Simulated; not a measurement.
# Au5Eu, r2SCAN: a self-consistent calculation at fixed positions

Program: an electronic-structure code (development build), plane waves with its own PAW datasets. The cell is strained, with displaced atoms. It was generated, and needn't be a real material.

## Input

Lengths are in Å, energies in eV and positions fractional. Keys for the starting density, mixing and convergence are left out.

```yaml
crystal:
  lattice:
    - [5.54218, -0.039589, 0.082535]
    - [-2.805375, 4.745421, -0.044063]
    - [0.067718, -0.002649, 4.51695]
  atoms:
    - { symbol: Au, position: [0.370102, 0.746592, 0.046848] }
    - { symbol: Au, position: [0.620861, 0.271502, 0.001822] }
    - { symbol: Eu, position: [0.96911, 0.927887, 0.025088] }
    - { symbol: Au, position: [0.523839, 0.959187, 0.508172] }
    - { symbol: Au, position: [0.50128, 0.501762, 0.550773] }
    - { symbol: Au, position: [0.983306, 0.460203, 0.491276] }
kpoints:
  mp_grid: { grid: [4, 4, 4], shift: [0.5, 0.0, 0.0] }
magnetization:
  spin_polarized: false
scf:
  occupations: { method: fermi_dirac }
  lower_state_search: standard
hamiltonian:
  pseudopotentials: { kind: paw }
  xc: r2scan
basis:
  ecutwfc: 500
```

## Result

- Free energy: -74590.7260 eV per cell, -12431.7877 eV per atom (its zero depends on the PAW datasets)
- Energy extrapolated to zero smearing: -74590.6367 eV per cell
- Valence electrons: 112
- k-points at the start of the run: 32
- Spin: not polarised

Electrons near each atom are the smooth valence density's integral over a sphere (radii in Å: Au 1.40, Eu 1.40). The spheres may overlap, only waves up to 11 Å⁻¹ are summed, and the values aren't ionic charges.

| Atom | Electrons |
|---|---|
| Au 1 | 18.34 |
| Au 2 | 18.12 |
| Eu 3 | 14.70 |
| Au 4 | 18.38 |
| Au 5 | 18.04 |
| Au 6 | 17.98 |

Long-wave Fourier components of the smooth valence density, as the integral over the cell of the density times exp(-iG·r), in electrons:

| h k l | d, Å | Re | Im |
|---|---|---|---|
| 1 -1 0 | 4.809 | -21.8 | 3.37 |
| 1 0 0 | 4.750 | -24.6 | 5.99 |
| 0 1 0 | 4.725 | -6.35 | 6.08 |
| 0 0 1 | 4.515 | -2.49 | -1.86 |
| 1 -1 1 | 3.336 | 7.90 | -6.17 |
| 1 0 1 | 3.314 | 2.19 | -5.78 |
| 0 1 -1 | 3.266 | 15.4 | 7.85 |
| 0 1 1 | 3.263 | 23.0 | -0.21 |
| 1 -1 -1 | 3.249 | 4.05 | -16.4 |
| 1 0 -1 | 3.232 | 6.71 | 2.80 |
| 2 -1 0 | 2.770 | 17.8 | -3.30 |
| 1 -2 0 | 2.756 | 14.6 | -0.94 |
| 1 1 0 | 2.722 | 13.2 | -0.24 |
| 2 -2 0 | 2.405 | 28.3 | -13.6 |

This state isn't known to be the ground state. Spin polarisation was switched off, and a magnetic state may lie much lower.
